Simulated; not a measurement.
# Si4Cl4Te4, r2SCAN: a self-consistent calculation at fixed positions

Program: an electronic-structure code (development build), plane waves with its own PAW datasets. The cell is a known structure type with other elements put in, at an estimated volume. It was generated, and needn't be a real material.

## Input

Lengths are in Å, energies in eV and positions fractional. Keys for the starting density, mixing and convergence are left out.

```yaml
crystal:
  lattice:
    - [5.776224, 0.0, 0.0]
    - [0.0, 14.278683, 0.0]
    - [0.0, 0.0, 4.029143]
  atoms:
    - { symbol: Si, position: [0.0208, 0.3135, 0.0] }
    - { symbol: Si, position: [0.9792, 0.6865, 0.0] }
    - { symbol: Si, position: [0.5208, 0.1865, 0.5] }
    - { symbol: Si, position: [0.4792, 0.8135, 0.5] }
    - { symbol: Cl, position: [0.2636, 0.428, 0.0] }
    - { symbol: Cl, position: [0.7364, 0.572, 0.0] }
    - { symbol: Cl, position: [0.7636, 0.072, 0.5] }
    - { symbol: Cl, position: [0.2364, 0.928, 0.5] }
    - { symbol: Te, position: [0.245, 0.1563, 0.0] }
    - { symbol: Te, position: [0.755, 0.8437, 0.0] }
    - { symbol: Te, position: [0.745, 0.3437, 0.5] }
    - { symbol: Te, position: [0.255, 0.6563, 0.5] }
kpoints:
  mp_grid: { grid: [3, 2, 5], shift: [0.5, 0.0, 0.0] }
magnetization:
  spin_polarized: false
scf:
  occupations: { method: cold, width: 0.0141 }
  lower_state_search: "off"
hamiltonian:
  pseudopotentials: { kind: paw }
  xc: r2scan
basis:
  ecutwfc: 500
```

## Result

- Free energy: -34871.7595 eV per cell, -2905.9800 eV per atom (its zero depends on the PAW datasets)
- Energy extrapolated to zero smearing: -34871.7590 eV per cell
- Valence electrons: 108
- k-points at the start of the run: 12
- Spin: not polarised

Electrons near each atom are the smooth valence density's integral over a sphere (radii in Å: Si 1.40, Cl 1.28, Te 1.40). The spheres may overlap, only waves up to 11 Å⁻¹ are summed, and the values aren't ionic charges.

| Atom | Electrons |
|---|---|
| Si 1 | 3.38 |
| Si 2 | 3.38 |
| Si 3 | 3.38 |
| Si 4 | 3.38 |
| Cl 5 | 6.24 |
| Cl 6 | 6.24 |
| Cl 7 | 6.24 |
| Cl 8 | 6.24 |
| Te 9 | 14.16 |
| Te 10 | 14.16 |
| Te 11 | 14.16 |
| Te 12 | 14.16 |

Long-wave Fourier components of the smooth valence density, as its integral over the cell times exp(-iG·r), in electrons:

| h k l | d, Å | Re | Im |
|---|---|---|---|
| 0 2 0 | 7.139 | -15.1 | 0.00 |
| 1 1 0 | 5.355 | -1.29 | 0.00 |
| 1 -1 0 | 5.355 | -1.29 | 0.00 |
| 1 2 0 | 4.490 | -28.3 | 0.00 |
| 1 -2 0 | 4.490 | 28.3 | 0.00 |
| 0 1 1 | 3.878 | 5.84 | 0.00 |
| 0 1 -1 | 3.878 | 5.84 | 0.00 |
| 1 3 0 | 3.673 | 4.74 | 0.00 |
| 1 -3 0 | 3.673 | 4.74 | 0.00 |
| 0 4 0 | 3.570 | -34.3 | 0.00 |
| 1 0 1 | 3.305 | 4.98 | 0.00 |
| 1 0 -1 | 3.305 | 4.98 | 0.00 |
| 1 1 1 | 3.220 | -40.3 | 0.00 |
| 1 1 -1 | 3.220 | -40.3 | 0.00 |

This state isn't known to be the ground state.
